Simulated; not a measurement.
# P4O10, a composed functional: a self-consistent calculation at fixed positions

Program: an electronic-structure code (development build), plane waves with its own PAW datasets. The cell is a crystal's, with a point defect. It was generated, and needn't be a real material.

## Input

Lengths are in Å, energies in eV and positions fractional. Keys for the starting density, mixing and convergence are left out.

```yaml
crystal:
  lattice:
    - [-0.035957, 4.122685, 2.667988]
    - [0.029074, -4.126793, 2.674321]
    - [8.185181, -0.063314, -2.681819]
  atoms:
    - { symbol: P, position: [0.347493, 0.012021, 0.350665] }
    - { symbol: O, position: [0.648217, 0.98201, 0.655804] }
    - { symbol: P, position: [0.741859, 0.909926, 0.15808] }
    - { symbol: P, position: [0.749838, 0.577393, 0.856177] }
    - { symbol: O, position: [0.513564, 0.334827, 0.402571] }
    - { symbol: P, position: [0.950218, 0.115454, 0.601187] }
    - { symbol: O, position: [0.862401, 0.200551, 0.108178] }
    - { symbol: O, position: [0.092004, 0.775324, 0.89059] }
    - { symbol: O, position: [0.484743, 0.824665, 0.237759] }
    - { symbol: O, position: [0.591303, 0.224783, 0.775732] }
    - { symbol: O, position: [0.979937, 0.850295, 0.275548] }
    - { symbol: O, position: [0.575616, 0.726359, 0.730428] }
    - { symbol: O, position: [0.373373, 0.868526, 0.500471] }
    - { symbol: O, position: [0.617492, 0.61404, 0.001076] }
kpoints:
  mp_grid: { grid: [4, 4, 3], shift: [0.5, 0.0, 0.5] }
magnetization:
  spin_polarized: false
scf:
  occupations: { method: gaussian, width: 0.0173 }
  lower_state_search: "off"
hamiltonian:
  pseudopotentials: { kind: paw }
  xc: { exchange: { rpbe: 0.17, pbe: 0.83 }, correlation: pbe }
basis:
  ecutwfc: 420
```

## Result

- Free energy: -8687.1888 eV per cell, -620.5135 eV per atom (its zero depends on the PAW datasets)
- Energy extrapolated to zero smearing: -8687.1888 eV per cell
- Valence electrons: 80
- k-points at the start of the run: 24
- Spin: not polarised

Electrons near each atom are the smooth valence density's integral over a sphere (radii in Å: P 1.39, O 0.95). The spheres may overlap, only waves up to 11 Å⁻¹ are summed, and the values aren't ionic charges.

| Atom | Electrons |
|---|---|
| P 1 | 9.53 |
| O 2 | 5.96 |
| P 3 | 9.79 |
| P 4 | 9.22 |
| O 5 | 5.95 |
| P 6 | 5.17 |
| O 7 | 5.86 |
| O 8 | 5.82 |
| O 9 | 6.09 |
| O 10 | 5.85 |
| O 11 | 6.06 |
| O 12 | 5.79 |
| O 13 | 5.88 |
| O 14 | 6.05 |

Long-wave Fourier components of the smooth valence density, as its integral over the cell times exp(-iG·r), in electrons:

| h k l | d, Å | Re | Im |
|---|---|---|---|
| 0 0 1 | 8.181 | -0.06 | 0.32 |
| 0 1 0 | 4.335 | 14.3 | 12.7 |
| 1 0 -1 | 4.334 | 14.8 | 13.9 |
| 0 1 -1 | 4.320 | -9.85 | 9.28 |
| 1 0 0 | 4.310 | -15.7 | 14.6 |
| 1 -1 0 | 4.124 | -2.26 | 0.11 |
| 0 0 2 | 4.090 | -8.78 | 1.74 |
| 1 -1 -1 | 3.707 | 4.49 | 2.66 |
| 1 -1 1 | 3.659 | 5.52 | -2.28 |
| 1 0 -2 | 3.481 | -7.80 | -4.27 |
| 0 1 1 | 3.476 | -8.13 | -0.01 |
| 0 1 -2 | 3.454 | -3.59 | 5.06 |
| 1 0 1 | 3.444 | 3.93 | 3.25 |
| 1 -1 -2 | 2.928 | -22.6 | -5.46 |

This state isn't known to be the ground state.
